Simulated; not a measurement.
# O, a composed functional: a self-consistent calculation at fixed positions

Program: an electronic-structure code (development build), plane waves with its own PAW datasets. The system is an isolated atom, molecule or cluster in a periodic box.

## Input

Lengths are in Å, energies in eV and positions fractional. Keys for the starting density, mixing and convergence are left out.

```yaml
crystal:
  lattice:
    - [11.89553, 0.0, 0.0]
    - [0.0, 10.550713, 0.0]
    - [0.0, 0.0, 10.276319]
  atoms:
    - { symbol: O, position: [0.317895, 0.34091, 0.958489] }
kpoints:
  mp_grid: { grid: [1, 1, 1], shift: [0.0, 0.0, 0.0] }
magnetization:
  spin_polarized: false
scf:
  occupations: { method: gaussian, width: 0.0767 }
  lower_state_search: "off"
hamiltonian:
  pseudopotentials: { kind: paw }
  xc:
    exchange: { pbe: { weight: 1.0, kappa: 1.11, mu: 0.2757 } }
    correlation: { pbe: { weight: 1.0, beta: 0.0322 } }
basis:
  ecutwfc: 420
```

## Result

- Free energy: -568.3761 eV per cell, -568.3761 eV per atom (its zero depends on the PAW datasets)
- Energy extrapolated to zero smearing: -568.3170 eV per cell
- Valence electrons: 6
- k-points at the start of the run: 1
- Spin: not polarised

Electrons near each atom are the smooth valence density's integral over a sphere (radii in Å: O 0.95). The spheres may overlap, only waves up to 11 Å⁻¹ are summed, and the values aren't ionic charges.

| Atom | Electrons |
|---|---|
| O 1 | 5.00 |

Long-wave Fourier components of the smooth valence density, as its integral over the cell times exp(-iG·r), in electrons:

| h k l | d, Å | Re | Im |
|---|---|---|---|
| 1 0 0 | 11.896 | -2.42 | -5.33 |
| 0 1 0 | 10.551 | -3.14 | -4.89 |
| 0 0 1 | 10.276 | 5.60 | 1.50 |
| 1 1 0 | 7.893 | -3.07 | 4.76 |
| 1 -1 0 | 7.893 | 5.61 | 0.82 |
| 1 0 1 | 7.776 | -0.93 | -5.58 |
| 1 0 -1 | 7.776 | -3.59 | -4.37 |
| 0 1 1 | 7.362 | -1.72 | -5.35 |
| 0 1 -1 | 7.362 | -4.16 | -3.78 |
| 1 1 1 | 6.260 | -4.06 | 3.69 |
| 1 1 -1 | 6.260 | -1.68 | 5.22 |
| 1 -1 1 | 6.260 | 5.04 | 2.16 |
| 1 -1 -1 | 6.260 | 5.45 | -0.64 |
| 2 0 0 | 5.948 | -3.57 | 4.09 |

This state isn't known to be the ground state.
